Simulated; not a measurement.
# FLu, r2SCAN: a self-consistent calculation at fixed positions

Program: an electronic-structure code (development build), plane waves with its own PAW datasets. The cell is a known structure type with other elements put in, at an estimated volume. It was generated, and needn't be a real material.

## Input

Lengths are in Å, energies in eV and positions fractional. Keys for the starting density, mixing and convergence are left out.

```yaml
crystal:
  lattice:
    - [3.225166, 0.0, 0.0]
    - [0.0, 3.225166, 0.0]
    - [0.0, 0.0, 3.225166]
  atoms:
    - { symbol: F, position: [0.0, 0.0, 0.0] }
    - { symbol: Lu, position: [0.5, 0.5, 0.5] }
kpoints:
  mp_grid: { grid: [6, 6, 6], shift: [0.5, 0.5, 0.5] }
magnetization:
  spin_polarized: false
scf:
  occupations: { method: fermi_dirac }
  lower_state_search: "off"
hamiltonian:
  pseudopotentials: { kind: paw }
  xc: r2scan
basis:
  ecutwfc: 500
```

## Result

- Free energy: -15553.4301 eV per cell, -7776.7151 eV per atom (its zero depends on the PAW datasets)
- Energy extrapolated to zero smearing: -15553.4174 eV per cell
- Valence electrons: 32
- k-points at the start of the run: 10
- Spin: not polarised

Electrons near each atom are the smooth valence density's integral over a sphere (radii in Å: F 0.96, Lu 1.40). The spheres may overlap, only waves up to 11 Å⁻¹ are summed, and the values aren't ionic charges.

| Atom | Electrons |
|---|---|
| F 1 | 6.68 |
| Lu 2 | 22.95 |

Long-wave Fourier components of the smooth valence density, as its integral over the cell times exp(-iG·r), in electrons:

| h k l | d, Å | Re | Im |
|---|---|---|---|
| 0 0 1 | 3.225 | -12.3 | 0.00 |
| 0 1 0 | 3.225 | -12.3 | 0.00 |
| 1 0 0 | 3.225 | -12.3 | 0.00 |
| 0 1 1 | 2.280 | 18.7 | 0.00 |
| 0 1 -1 | 2.280 | 18.7 | 0.00 |
| 1 0 1 | 2.280 | 18.7 | 0.00 |
| 1 0 -1 | 2.280 | 18.7 | 0.00 |
| 1 1 0 | 2.280 | 18.7 | 0.00 |
| 1 -1 0 | 2.280 | 18.7 | 0.00 |
| 1 1 1 | 1.862 | -7.83 | 0.00 |
| 1 1 -1 | 1.862 | -7.83 | 0.00 |
| 1 -1 1 | 1.862 | -7.83 | 0.00 |
| 1 -1 -1 | 1.862 | -7.83 | 0.00 |
| 0 0 2 | 1.613 | 12.8 | 0.00 |

This state isn't known to be the ground state.
